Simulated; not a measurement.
# Ir3LaRu2, PBE: a self-consistent calculation at fixed positions

Program: an electronic-structure code (development build), plane waves with its own PAW datasets. The cell is a slab in vacuum. It was generated, and needn't be a real material.

## Input

Lengths are in Å, energies in eV and positions fractional. Keys for the starting density, mixing and convergence are left out.

```yaml
crystal:
  lattice:
    - [6.756406, 0.0, 0.0]
    - [2.319551, -4.891039, 0.0]
    - [0.0, 0.0, 18.99663354]
  atoms:
    - { symbol: Ir, position: [0.577243, 0.932865, 0.45308279] }
    - { symbol: Ir, position: [0.574771, 0.455875, 0.44899031] }
    - { symbol: Ir, position: [0.266536, 0.353682, 0.52714293] }
    - { symbol: La, position: [0.043323, 0.970403, 0.4474477] }
    - { symbol: Ru, position: [0.879651, 0.549314, 0.50178607] }
    - { symbol: Ru, position: [0.655882, 0.15996, 0.5525523] }
kpoints:
  mp_grid: { grid: [3, 4, 1], shift: [0.0, 0.0, 0.0] }
magnetization:
  spin_polarized: false
scf:
  occupations: { method: fermi_dirac }
  lower_state_search: "off"
hamiltonian:
  pseudopotentials: { kind: paw }
  xc: pbe
efield:
  axis: 3
  dipole_correction: true
basis:
  ecutwfc: 420
```

## Result

- Free energy: -53805.4625 eV per cell, -8967.5771 eV per atom (its zero depends on the PAW datasets)
- Energy extrapolated to zero smearing: -53805.2941 eV per cell
- Valence electrons: 94
- k-points at the start of the run: 7
- Spin: not polarised

Electrons near each atom are the smooth valence density's integral over a sphere (radii in Å: Ir 1.40, La 1.40, Ru 1.40). The spheres may overlap, only waves up to 11 Å⁻¹ are summed, and the values aren't ionic charges.

| Atom | Electrons |
|---|---|
| Ir 1 | 16.01 |
| Ir 2 | 15.94 |
| Ir 3 | 15.90 |
| La 4 | 8.17 |
| Ru 5 | 15.25 |
| Ru 6 | 15.16 |

Long-wave Fourier components of the smooth valence density, as its integral over the cell times exp(-iG·r), in electrons:

| h k l | d, Å | Re | Im |
|---|---|---|---|
| 0 0 1 | 18.997 | -89.3 | -5.43 |
| 0 0 2 | 9.498 | 76.1 | 9.48 |
| 0 0 3 | 6.332 | -57.7 | -11.3 |
| 1 0 0 | 6.105 | -17.6 | 17.9 |
| 1 0 1 | 5.812 | 18.3 | -13.9 |
| 1 0 -1 | 5.812 | 14.0 | -19.6 |
| 1 0 2 | 5.136 | -16.2 | 8.28 |
| 1 0 -2 | 5.136 | -7.98 | 19.0 |
| 1 1 0 | 5.004 | -9.86 | 13.4 |
| 0 1 0 | 4.891 | -7.66 | -14.7 |
| 1 1 1 | 4.839 | 4.33 | -15.2 |
| 1 1 -1 | 4.839 | 16.4 | -9.97 |
| 0 0 4 | 4.749 | 37.6 | 10.9 |
| 0 1 1 | 4.737 | 14.1 | 13.0 |

This state isn't known to be the ground state.
